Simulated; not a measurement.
# La2GeMgO6, a composed functional: a self-consistent calculation at fixed positions

Program: an electronic-structure code (development build), plane waves with its own PAW datasets. The cell is strained, with displaced atoms. It was generated, and needn't be a real material.

## Input

Lengths are in Å, energies in eV and positions fractional. Keys for the starting density, mixing and convergence are left out.

```yaml
crystal:
  lattice:
    - [2.835435, 1.609779, 4.494498]
    - [-2.587426, 1.601612, 4.343574]
    - [0.116932, -3.185852, 4.409889]
  atoms:
    - { symbol: La, position: [0.774823, 0.756697, 0.711827] }
    - { symbol: Ge, position: [0.469281, 0.522144, 0.480657] }
    - { symbol: Mg, position: [0.963722, 0.007899, 0.997992] }
    - { symbol: O, position: [0.7199, 0.233889, 0.793732] }
    - { symbol: O, position: [0.712222, 0.714445, 0.344114] }
    - { symbol: O, position: [0.30314, 0.775202, 0.638468] }
    - { symbol: O, position: [0.150698, 0.346731, 0.787772] }
    - { symbol: O, position: [0.780663, 0.164399, 0.318427] }
    - { symbol: O, position: [0.329822, 0.73474, 0.181008] }
    - { symbol: La, position: [0.253473, 0.251464, 0.221634] }
kpoints:
  mp_grid: { grid: [4, 4, 4], shift: [0.0, 0.0, 0.0] }
magnetization:
  spin_polarized: false
scf:
  occupations: { method: methfessel_paxton, width: 0.0572 }
  lower_state_search: "off"
hamiltonian:
  pseudopotentials: { kind: paw }
  xc:
    exchange: { pbe: { weight: 1.0, kappa: 1.225, mu: 0.1973 } }
    correlation: lda
basis:
  ecutwfc: 420
```

## Result

- Free energy: -22308.8306 eV per cell, -2230.8831 eV per atom (its zero depends on the PAW datasets)
- Energy extrapolated to zero smearing: -22308.8306 eV per cell
- Valence electrons: 82
- k-points at the start of the run: 36
- Spin: not polarised

Electrons near each atom are the smooth valence density's integral over a sphere (radii in Å: La 1.40, Ge 1.40, Mg 1.40, O 0.95). The spheres may overlap, only waves up to 11 Å⁻¹ are summed, and the values aren't ionic charges.

| Atom | Electrons |
|---|---|
| La 1 | 8.49 |
| Ge 2 | 15.64 |
| Mg 3 | 10.35 |
| O 4 | 5.81 |
| O 5 | 5.90 |
| O 6 | 6.05 |
| O 7 | 5.83 |
| O 8 | 5.83 |
| O 9 | 5.84 |
| La 10 | 8.22 |

Long-wave Fourier components of the smooth valence density, as its integral over the cell times exp(-iG·r), in electrons:

| h k l | d, Å | Re | Im |
|---|---|---|---|
| 1 0 0 | 4.519 | -4.65 | 1.45 |
| 0 0 1 | 4.500 | -7.14 | -0.94 |
| 1 1 1 | 4.411 | -5.71 | -0.45 |
| 0 1 0 | 4.374 | -3.32 | 2.70 |
| 1 0 1 | 3.924 | 14.6 | 3.63 |
| 1 1 0 | 3.888 | 16.4 | -0.32 |
| 0 1 1 | 3.755 | 15.5 | -9.74 |
| 2 1 1 | 2.775 | 13.8 | 3.38 |
| 1 0 -1 | 2.755 | 16.6 | -5.20 |
| 0 1 -1 | 2.748 | 12.5 | -5.92 |
| 1 1 2 | 2.718 | 14.5 | -0.78 |
| 1 -1 0 | 2.708 | 12.2 | 14.2 |
| 1 2 1 | 2.650 | 15.3 | 3.37 |
| 2 1 0 | 2.370 | -10.9 | 2.89 |

This state isn't known to be the ground state.
